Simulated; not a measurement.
# Si2Tb, r2SCAN: a self-consistent calculation at fixed positions

Program: an electronic-structure code (development build), plane waves with its own PAW datasets. The cell is a known structure type with other elements put in, at an estimated volume. It was generated, and needn't be a real material.

## Input

Lengths are in Å, energies in eV and positions fractional. Keys for the starting density, mixing and convergence are left out.

```yaml
crystal:
  lattice:
    - [3.695636, 0.0, 0.0]
    - [-1.847818, 3.200515, 0.0]
    - [0.0, 0.0, 4.359915]
  atoms:
    - { symbol: Si, position: [0.3333, 0.6667, 0.5] }
    - { symbol: Si, position: [0.6666, 0.3333, 0.5] }
    - { symbol: Tb, position: [0.0, 0.0, 0.0] }
kpoints:
  mp_grid: { grid: [6, 6, 4], shift: [0.0, 0.0, 0.0] }
magnetization:
  spin_polarized: false
scf:
  occupations: { method: methfessel_paxton, width: 0.2104 }
hamiltonian:
  pseudopotentials: { kind: paw }
  xc: r2scan
basis:
  ecutwfc: 500
```

## Result

- Free energy: -11230.5114 eV per cell, -3743.5038 eV per atom (its zero depends on the PAW datasets)
- Energy extrapolated to zero smearing: -11230.5151 eV per cell
- Valence electrons: 27
- k-points at the start of the run: 76 (the crystal's symmetry wasn't imposed)
- Spin: not polarised

Electrons near each atom are the smooth valence density's integral over a sphere (radii in Å: Si 1.40, Tb 1.40). The spheres may overlap, only waves up to 11 Å⁻¹ are summed, and the values aren't ionic charges.

| Atom | Electrons |
|---|---|
| Si 1 | 4.17 |
| Si 2 | 4.17 |
| Tb 3 | 16.94 |

Long-wave Fourier components of the smooth valence density, as its integral over the cell times exp(-iG·r), in electrons:

| h k l | d, Å | Re | Im |
|---|---|---|---|
| 0 0 1 | 4.360 | 10.1 | 0.00 |
| 0 1 0 | 3.200 | 10.8 | 0.00 |
| 1 0 0 | 3.200 | 10.8 | 0.00 |
| 1 -1 0 | 3.200 | 10.8 | 0.00 |
| 0 1 1 | 2.580 | 10.8 | 0.00 |
| 0 1 -1 | 2.580 | 10.8 | 0.00 |
| 1 0 1 | 2.580 | 10.8 | 0.00 |
| 1 0 -1 | 2.580 | 10.8 | 0.00 |
| 1 -1 1 | 2.580 | 10.8 | 0.00 |
| 1 -1 -1 | 2.580 | 10.8 | 0.00 |
| 0 0 2 | 2.180 | 8.91 | 0.00 |
| 1 1 0 | 1.848 | 6.62 | 0.00 |
| 1 -2 0 | 1.848 | 6.62 | 0.00 |
| 2 -1 0 | 1.848 | 6.62 | 0.00 |

This state isn't known to be the ground state.
